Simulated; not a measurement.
# Ni2S2Tm, r2SCAN: a self-consistent calculation at fixed positions

Program: an electronic-structure code (development build), plane waves with its own PAW datasets. The cell is a known structure type with other elements put in, then strained and with its atoms displaced. It was generated, and needn't be a real material.

## Input

Lengths are in Å, energies in eV and positions fractional. Keys for the starting density, mixing and convergence are left out.

```yaml
crystal:
  lattice:
    - [0.080504, 4.136963, -0.086318]
    - [4.165061, 0.080504, 0.002089]
    - [2.120243, 2.213664, -5.19002]
  atoms:
    - { symbol: Ni, position: [0.75881, 0.226162, 0.493889] }
    - { symbol: Ni, position: [0.239922, 0.727078, 0.5026] }
    - { symbol: S, position: [0.38117, 0.378645, 0.262082] }
    - { symbol: S, position: [0.628702, 0.639701, 0.755629] }
    - { symbol: Tm, position: [0.024339, 0.995024, 0.004721] }
kpoints:
  mp_grid: { grid: [5, 5, 4], shift: [0.5, 0.5, 0.0] }
magnetization:
  spin_polarized: false
scf:
  occupations: { method: fermi_dirac }
  lower_state_search: standard
hamiltonian:
  pseudopotentials: { kind: paw }
  xc: r2scan
basis:
  ecutwfc: 500
```

## Result

- Free energy: -26427.5263 eV per cell, -5285.5053 eV per atom (its zero depends on the PAW datasets)
- Energy extrapolated to zero smearing: -26427.3196 eV per cell
- Valence electrons: 71
- k-points at the start of the run: 51
- Spin: not polarised

Electrons near each atom are the smooth valence density's integral over a sphere (radii in Å: Ni 1.38, S 1.32, Tm 1.40). The spheres may overlap, only waves up to 11 Å⁻¹ are summed, and the values aren't ionic charges.

| Atom | Electrons |
|---|---|
| Ni 1 | 17.60 |
| Ni 2 | 17.58 |
| S 3 | 5.42 |
| S 4 | 5.38 |
| Tm 5 | 20.75 |

Long-wave Fourier components of the smooth valence density, as its integral over the cell times exp(-iG·r), in electrons:

| h k l | d, Å | Re | Im |
|---|---|---|---|
| 0 0 1 | 5.145 | -13.0 | -0.93 |
| 1 0 1 | 3.890 | 11.6 | -2.85 |
| 0 1 0 | 3.862 | 12.9 | 0.87 |
| 0 1 1 | 3.856 | 11.7 | 0.47 |
| 1 0 0 | 3.781 | 14.1 | -2.53 |
| 1 1 1 | 2.991 | -6.16 | -7.60 |
| 1 -1 0 | 2.877 | -6.46 | 1.14 |
| 1 0 2 | 2.694 | 17.7 | -3.56 |
| 0 1 -1 | 2.650 | 18.2 | 1.01 |
| 0 1 2 | 2.644 | 18.9 | -0.61 |
| 1 1 2 | 2.618 | 39.4 | 1.81 |
| 1 0 -1 | 2.587 | 14.8 | -1.67 |
| 0 0 2 | 2.572 | 35.6 | 0.15 |
| 1 1 0 | 2.555 | 38.9 | 2.06 |

This state isn't known to be the ground state.
